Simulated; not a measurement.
# Y6Ag6Mg6, r2SCAN: a self-consistent calculation at fixed positions

Program: an electronic-structure code (development build), plane waves with its own PAW datasets. The cell is a crystal's, with a point defect. It was generated, and needn't be a real material.

## Input

Lengths are in Å, energies in eV and positions fractional. Keys for the starting density, mixing and convergence are left out.

```yaml
crystal:
  lattice:
    - [3.704319, 6.586854, -0.026528]
    - [-3.802926, 6.643785, -0.011614]
    - [-0.016111, -0.023789, 8.041875]
  atoms:
    - { symbol: "Y", position: [0.591023, 0.405095, 0.243999] }
    - { symbol: "Y", position: [0.600297, 0.407297, 0.759264] }
    - { symbol: "Y", position: [0.388279, 0.012697, 0.241653] }
    - { symbol: Ag, position: [0.394481, 0.006692, 0.742382] }
    - { symbol: "Y", position: [0.00419, 0.581657, 0.241711] }
    - { symbol: "Y", position: [0.007254, 0.589311, 0.74829] }
    - { symbol: Ag, position: [0.334452, 0.322676, 0.994072] }
    - { symbol: Ag, position: [0.331958, 0.341826, 0.492778] }
    - { symbol: Ag, position: [0.656103, 0.661222, 0.990886] }
    - { symbol: "Y", position: [0.68096, 0.656012, 0.489605] }
    - { symbol: Ag, position: [0.982628, 0.019462, 0.253588] }
    - { symbol: Ag, position: [0.000458, 0.994806, 0.750312] }
    - { symbol: Mg, position: [0.246248, 0.744066, 0.997835] }
    - { symbol: Mg, position: [0.262834, 0.743449, 0.503022] }
    - { symbol: Mg, position: [0.754718, 0.995774, 0.99376] }
    - { symbol: Mg, position: [0.74788, 0.993169, 0.500404] }
    - { symbol: Mg, position: [0.001808, 0.241561, 0.004373] }
    - { symbol: Mg, position: [0.005033, 0.249359, 0.478778] }
kpoints:
  mp_grid: { grid: [3, 3, 3], shift: [0.5, 0.0, 0.0] }
magnetization:
  spin_polarized: false
scf:
  occupations: { method: fermi_dirac }
  lower_state_search: "off"
hamiltonian:
  pseudopotentials: { kind: paw }
  xc: r2scan
basis:
  ecutwfc: 500
```

## Result

- Free energy: -80341.3991 eV per cell, -4463.4111 eV per atom (its zero depends on the PAW datasets)
- Energy extrapolated to zero smearing: -80341.1972 eV per cell
- Valence electrons: 240
- k-points at the start of the run: 14
- Spin: not polarised

Electrons near each atom are the smooth valence density's integral over a sphere (radii in Å: Y 1.40, Ag 1.40, Mg 1.40). The spheres may overlap, only waves up to 11 Å⁻¹ are summed, and the values aren't ionic charges.

| Atom | Electrons |
|---|---|
| Y 1 | 8.87 |
| Y 2 | 8.85 |
| Y 3 | 8.85 |
| Ag 4 | 17.93 |
| Y 5 | 8.87 |
| Y 6 | 8.85 |
| Ag 7 | 18.22 |
| Ag 8 | 18.19 |
| Ag 9 | 18.19 |
| Y 10 | 9.21 |
| Ag 11 | 18.28 |
| Ag 12 | 18.23 |
| Mg 13 | 9.00 |
| Mg 14 | 9.03 |
| Mg 15 | 8.99 |
| Mg 16 | 9.02 |
| Mg 17 | 9.04 |
| Mg 18 | 9.12 |

Long-wave Fourier components of the smooth valence density, as the integral over the cell of the density times exp(-iG·r), in electrons:

| h k l | d, Å | Re | Im |
|---|---|---|---|
| 0 0 1 | 8.042 | 8.79 | 7.60 |
| 1 1 0 | 6.615 | 4.39 | 0.90 |
| 0 1 0 | 6.571 | 16.6 | -10.9 |
| 1 0 0 | 6.487 | 4.11 | -12.7 |
| 1 1 -1 | 5.123 | -5.38 | -1.36 |
| 1 1 1 | 5.094 | 0.62 | -13.8 |
| 0 1 1 | 5.090 | -8.57 | 14.4 |
| 0 1 -1 | 5.087 | 1.49 | -3.16 |
| 1 0 -1 | 5.065 | -10.8 | 14.9 |
| 1 0 1 | 5.033 | 1.00 | -0.89 |
| 0 0 2 | 4.021 | 20.1 | 5.27 |
| 1 2 0 | 3.828 | 38.8 | 1.94 |
| 2 1 0 | 3.777 | 47.1 | 7.64 |
| 1 -1 0 | 3.753 | 42.1 | 1.96 |

This state isn't known to be the ground state.
